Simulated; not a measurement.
# Al2Te4Bi, PBE: a self-consistent calculation at fixed positions

Program: an electronic-structure code (development build), plane waves with its own PAW datasets. The cell is a known structure type with other elements put in, at an estimated volume. It was generated, and needn't be a real material.

## Input

Lengths are in Å, energies in eV and positions fractional. Keys for the starting density, mixing and convergence are left out.

```yaml
crystal:
  lattice:
    - [0.0, 6.008017, 0.0]
    - [6.008017, 0.0, 0.0]
    - [3.004009, 3.004009, -6.059051]
  atoms:
    - { symbol: Al, position: [0.75, 0.25, 0.5] }
    - { symbol: Te, position: [0.375, 0.375, 0.75] }
    - { symbol: Te, position: [0.625, 0.125, 0.25] }
    - { symbol: Te, position: [0.875, 0.875, 0.75] }
    - { symbol: Te, position: [0.125, 0.625, 0.25] }
    - { symbol: Bi, position: [0.0, 0.0, 0.0] }
    - { symbol: Al, position: [0.5, 0.5, 0.0] }
kpoints:
  mp_grid: { grid: [4, 4, 3], shift: [0.5, 0.5, 0.0] }
magnetization:
  spin_polarized: false
scf:
  occupations: { method: fermi_dirac }
  lower_state_search: "off"
hamiltonian:
  pseudopotentials: { kind: paw }
  xc: pbe
basis:
  ecutwfc: 420
```

## Result

- Free energy: -41388.9436 eV per cell, -5912.7062 eV per atom (its zero depends on the PAW datasets)
- Energy extrapolated to zero smearing: -41388.8881 eV per cell
- Valence electrons: 85
- k-points at the start of the run: 24
- Spin: not polarised

Electrons near each atom are the smooth valence density's integral over a sphere (radii in Å: Al 1.40, Te 1.40, Bi 1.40). The spheres may overlap, only waves up to 11 Å⁻¹ are summed, and the values aren't ionic charges.

| Atom | Electrons |
|---|---|
| Al 1 | 2.12 |
| Te 2 | 14.31 |
| Te 3 | 14.31 |
| Te 4 | 14.31 |
| Te 5 | 14.31 |
| Bi 6 | 13.24 |
| Al 7 | 2.15 |

Long-wave Fourier components of the smooth valence density, as its integral over the cell times exp(-iG·r), in electrons:

| h k l | d, Å | Re | Im |
|---|---|---|---|
| 0 0 1 | 6.059 | 12.4 | 0.00 |
| 0 1 0 | 5.383 | 10.1 | -1.68 |
| 0 1 1 | 5.383 | 10.1 | 1.68 |
| 1 0 0 | 5.383 | 10.1 | 1.68 |
| 1 0 1 | 5.383 | 10.1 | -1.68 |
| 1 -1 0 | 4.248 | 10.5 | 0.00 |
| 1 1 1 | 4.248 | 10.4 | 0.00 |
| 1 1 0 | 3.478 | 10.7 | 42.3 |
| 1 1 2 | 3.478 | 10.7 | -42.3 |
| 1 -1 1 | 3.478 | 10.7 | 42.3 |
| 1 -1 -1 | 3.478 | 10.7 | -42.3 |
| 0 1 2 | 3.352 | 8.12 | -0.57 |
| 0 1 -1 | 3.352 | 8.12 | 0.57 |
| 1 0 2 | 3.352 | 8.11 | 0.57 |

This state isn't known to be the ground state.
